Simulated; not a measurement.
# Te6W6H, a composed functional: a self-consistent calculation at fixed positions

Program: an electronic-structure code (development build), plane waves with its own PAW datasets. The cell is a known structure type with other elements put in, then strained and with its atoms displaced. It was generated, and needn't be a real material.

## Input

Lengths are in Å, energies in eV and positions fractional. Keys for the starting density, mixing and convergence are left out.

```yaml
crystal:
  lattice:
    - [-0.018793, 4.451398, -0.031333]
    - [8.362865, -2.261461, 0.088295]
    - [4.137348, 0.036697, -7.798986]
  atoms:
    - { symbol: Te, position: [0.940584, 0.77266, 0.636325] }
    - { symbol: Te, position: [0.105147, 0.235201, 0.343136] }
    - { symbol: W, position: [0.725511, 0.443285, 0.708606] }
    - { symbol: W, position: [0.336766, 0.564764, 0.322987] }
    - { symbol: H, position: [0.034671, 0.985909, 0.013774] }
    - { symbol: W, position: [0.866665, 0.730783, 0.369347] }
    - { symbol: W, position: [0.216416, 0.271136, 0.658865] }
    - { symbol: Te, position: [0.768648, 0.593188, 0.111346] }
    - { symbol: Te, position: [0.138621, 0.359964, 0.91097] }
    - { symbol: Te, position: [0.52308, 0.04586, 0.786734] }
    - { symbol: Te, position: [0.440511, 0.899795, 0.286704] }
    - { symbol: W, position: [0.715248, 0.343633, 0.458649] }
    - { symbol: W, position: [0.395978, 0.630044, 0.562425] }
kpoints:
  mp_grid: { grid: [4, 3, 3], shift: [0.0, 0.5, 0.5] }
magnetization:
  spin_polarized: false
scf:
  occupations: { method: fermi_dirac, width: 0.0609 }
  lower_state_search: "off"
hamiltonian:
  pseudopotentials: { kind: paw }
  xc: { exchange: rpbe, correlation: vwn5 }
basis:
  ecutwfc: 420
```

## Result

- Free energy: -105204.6765 eV per cell, -8092.6674 eV per atom (its zero depends on the PAW datasets)
- Energy extrapolated to zero smearing: -105204.6476 eV per cell
- Valence electrons: 181
- k-points at the start of the run: 19
- Spin: not polarised

Electrons near each atom are the smooth valence density's integral over a sphere (radii in Å: Te 1.40, W 1.40, H 0.66). The spheres may overlap, only waves up to 11 Å⁻¹ are summed, and the values aren't ionic charges.

| Atom | Electrons |
|---|---|
| Te 1 | 14.54 |
| Te 2 | 14.36 |
| W 3 | 13.02 |
| W 4 | 13.02 |
| H 5 | 0.54 |
| W 6 | 13.09 |
| W 7 | 12.84 |
| Te 8 | 14.28 |
| Te 9 | 14.35 |
| Te 10 | 14.27 |
| Te 11 | 14.62 |
| W 12 | 12.75 |
| W 13 | 13.39 |

Long-wave Fourier components of the smooth valence density, as its integral over the cell times exp(-iG·r), in electrons:

| h k l | d, Å | Re | Im |
|---|---|---|---|
| 0 0 1 | 7.834 | -41.2 | 0.97 |
| 0 1 0 | 7.413 | -33.1 | 0.60 |
| 0 1 1 | 7.329 | 29.4 | -6.16 |
| 0 1 -1 | 4.456 | -12.9 | -9.58 |
| 0 1 2 | 4.401 | 2.12 | 10.1 |
| 1 -1 0 | 4.279 | 8.68 | -0.84 |
| 1 0 0 | 4.247 | -0.61 | -0.36 |
| 0 2 1 | 4.176 | 17.9 | 2.60 |
| 1 0 1 | 3.984 | 0.61 | 1.84 |
| 1 -1 -1 | 3.960 | -15.9 | 4.51 |
| 0 0 2 | 3.917 | -22.1 | 9.84 |
| 0 2 0 | 3.706 | -14.1 | 5.24 |
| 0 2 2 | 3.665 | -28.2 | -2.43 |
| 1 -1 1 | 3.580 | 4.84 | -1.20 |

This state isn't known to be the ground state.
